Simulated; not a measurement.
# Fe4Sb4S4, PBE: a self-consistent calculation at fixed positions

Program: an electronic-structure code (development build), plane waves with its own PAW datasets. The cell is a slab in vacuum. It was generated, and needn't be a real material.

## Input

Lengths are in Å, energies in eV and positions fractional. Keys for the starting density, mixing and convergence are left out.

```yaml
crystal:
  lattice:
    - [5.887121, 0.0, 0.0]
    - [2.060928, 5.454867, 0.0]
    - [0.0, 0.0, 13.307743]
  atoms:
    - { symbol: Fe, position: [0.314556, 0.66076, 0.271148] }
    - { symbol: Fe, position: [0.263655, 0.284428, 0.043362] }
    - { symbol: Fe, position: [0.690045, 0.240932, 0.267818] }
    - { symbol: Fe, position: [0.811531, 0.711356, 0.016794] }
    - { symbol: Sb, position: [0.180058, 0.073522, 0.31649] }
    - { symbol: Sb, position: [0.372569, 0.831162, 0.084636] }
    - { symbol: Sb, position: [0.884172, 0.816553, 0.201547] }
    - { symbol: Sb, position: [0.676796, 0.083411, 0.408978] }
    - { symbol: S, position: [0.712581, 0.585208, 0.329091] }
    - { symbol: S, position: [0.86735, 0.318409, 0.100201] }
    - { symbol: S, position: [0.377485, 0.32683, 0.185643] }
    - { symbol: S, position: [0.240104, 0.553035, 0.409845] }
kpoints:
  mp_grid: { grid: [3, 4, 1], shift: [0.5, 0.5, 0.0] }
magnetization:
  spin_polarized: false
scf:
  occupations: { method: fermi_dirac }
  lower_state_search: "off"
hamiltonian:
  pseudopotentials: { kind: paw }
  xc: pbe
basis:
  ecutwfc: 420
```

## Result

- Free energy: -47461.7895 eV per cell, -3955.1491 eV per atom (its zero depends on the PAW datasets)
- Energy extrapolated to zero smearing: -47461.5377 eV per cell
- Valence electrons: 148
- k-points at the start of the run: 6
- Spin: not polarised

Electrons near each atom are the smooth valence density's integral over a sphere (radii in Å: Fe 1.40, Sb 1.40, S 1.32). The spheres may overlap, only waves up to 11 Å⁻¹ are summed, and the values aren't ionic charges.

| Atom | Electrons |
|---|---|
| Fe 1 | 16.64 |
| Fe 2 | 15.71 |
| Fe 3 | 16.83 |
| Fe 4 | 15.29 |
| Sb 5 | 13.11 |
| Sb 6 | 13.09 |
| Sb 7 | 13.21 |
| Sb 8 | 13.29 |
| S 9 | 5.38 |
| S 10 | 5.19 |
| S 11 | 5.83 |
| S 12 | 5.30 |

Long-wave Fourier components of the smooth valence density, as the integral over the cell of the density times exp(-iG·r), in electrons:

| h k l | d, Å | Re | Im |
|---|---|---|---|
| 0 0 1 | 13.308 | 24.9 | -96.1 |
| 0 0 2 | 6.654 | -11.9 | -0.74 |
| 1 0 0 | 5.507 | -7.40 | -1.57 |
| 0 1 0 | 5.455 | 7.08 | 3.79 |
| 1 0 1 | 5.089 | 2.19 | -0.64 |
| 1 0 -1 | 5.089 | 7.22 | -13.0 |
| 0 1 1 | 5.047 | -8.68 | 6.03 |
| 0 1 -1 | 5.047 | -8.84 | 19.4 |
| 1 1 0 | 4.820 | 0.17 | 14.1 |
| 1 1 1 | 4.532 | -17.3 | -28.0 |
| 1 1 -1 | 4.532 | -36.9 | 9.03 |
| 0 0 3 | 4.436 | 34.5 | -7.38 |
| 1 0 2 | 4.242 | -5.60 | -2.59 |
| 1 0 -2 | 4.242 | 8.35 | 3.41 |

This state isn't known to be the ground state. Spin polarisation was switched off, and a magnetic state may lie much lower.
